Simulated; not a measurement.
# PdSe2O8Na2N, PBE: a self-consistent calculation at fixed positions

Program: an electronic-structure code (development build), plane waves with its own PAW datasets. The cell is a crystal's, with a point defect. It was generated, and needn't be a real material.

## Input

Lengths are in Å, energies in eV and positions fractional. Keys for the starting density, mixing and convergence are left out.

```yaml
crystal:
  lattice:
    - [4.929749, 0.004265, 0.046885]
    - [1.971762, 5.798877, 0.01584]
    - [0.549819, 1.974008, 7.028401]
  atoms:
    - { symbol: Pd, position: [0.49303, 0.006366, 0.491839] }
    - { symbol: Se, position: [0.158821, 0.679786, 0.723129] }
    - { symbol: Se, position: [0.885523, 0.317427, 0.280113] }
    - { symbol: O, position: [0.274284, 0.79748, 0.498741] }
    - { symbol: O, position: [0.745191, 0.227012, 0.494208] }
    - { symbol: O, position: [0.101661, 0.84773, 0.848685] }
    - { symbol: O, position: [0.903489, 0.149361, 0.131845] }
    - { symbol: O, position: [0.293464, 0.425056, 0.817419] }
    - { symbol: O, position: [0.693744, 0.611009, 0.187041] }
    - { symbol: O, position: [0.189922, 0.312192, 0.360926] }
    - { symbol: O, position: [0.785988, 0.707437, 0.656461] }
    - { symbol: Na, position: [0.809952, 0.27588, 0.798027] }
    - { symbol: Na, position: [0.207354, 0.717667, 0.193491] }
    - { symbol: "N", position: [0.423871, 0.137992, 0.088884] }
kpoints:
  mp_grid: { grid: [4, 3, 3], shift: [0.0, 0.5, 0.5] }
magnetization:
  spin_polarized: false
scf:
  occupations: { method: cold, width: 0.0177 }
  lower_state_search: "off"
hamiltonian:
  pseudopotentials: { kind: paw }
  xc: pbe
basis:
  ecutwfc: 420
```

## Result

- Free energy: -25790.4339 eV per cell, -1842.1738 eV per atom (its zero depends on the PAW datasets)
- Energy extrapolated to zero smearing: -25790.4340 eV per cell
- Valence electrons: 121
- k-points at the start of the run: 19
- Spin: not polarised

Electrons near each atom are the smooth valence density's integral over a sphere (radii in Å: Pd 1.40, Se 1.40, O 0.95, Na 1.40, N 1.02). The spheres may overlap, only waves up to 11 Å⁻¹ are summed, and the values aren't ionic charges.

| Atom | Electrons |
|---|---|
| Pd 1 | 17.50 |
| Se 2 | 18.88 |
| Se 3 | 17.82 |
| O 4 | 5.77 |
| O 5 | 5.76 |
| O 6 | 5.97 |
| O 7 | 5.67 |
| O 8 | 6.05 |
| O 9 | 5.66 |
| O 10 | 5.81 |
| O 11 | 5.61 |
| Na 12 | 8.27 |
| Na 13 | 8.29 |
| N 14 | 4.15 |

Long-wave Fourier components of the smooth valence density, as its integral over the cell times exp(-iG·r), in electrons:

| h k l | d, Å | Re | Im |
|---|---|---|---|
| 0 0 1 | 7.024 | -18.7 | -2.65 |
| 0 1 0 | 5.582 | 0.16 | -2.87 |
| 0 1 1 | 5.090 | -32.2 | -3.24 |
| 1 0 0 | 4.666 | 10.7 | -5.03 |
| 1 1 0 | 4.303 | 11.9 | -1.74 |
| 1 1 1 | 4.051 | -11.0 | 9.16 |
| 1 0 -1 | 3.900 | 2.61 | -1.96 |
| 0 1 -1 | 3.888 | 8.34 | 1.03 |
| 1 0 1 | 3.874 | 21.8 | 0.12 |
| 0 0 2 | 3.512 | -19.9 | -1.47 |
| 0 1 2 | 3.417 | 49.7 | -6.03 |
| 1 1 -1 | 3.378 | 36.8 | -2.45 |
| 1 -1 0 | 3.131 | -41.0 | 1.63 |
| 1 -1 -1 | 3.042 | 9.28 | -1.91 |

This state isn't known to be the ground state.
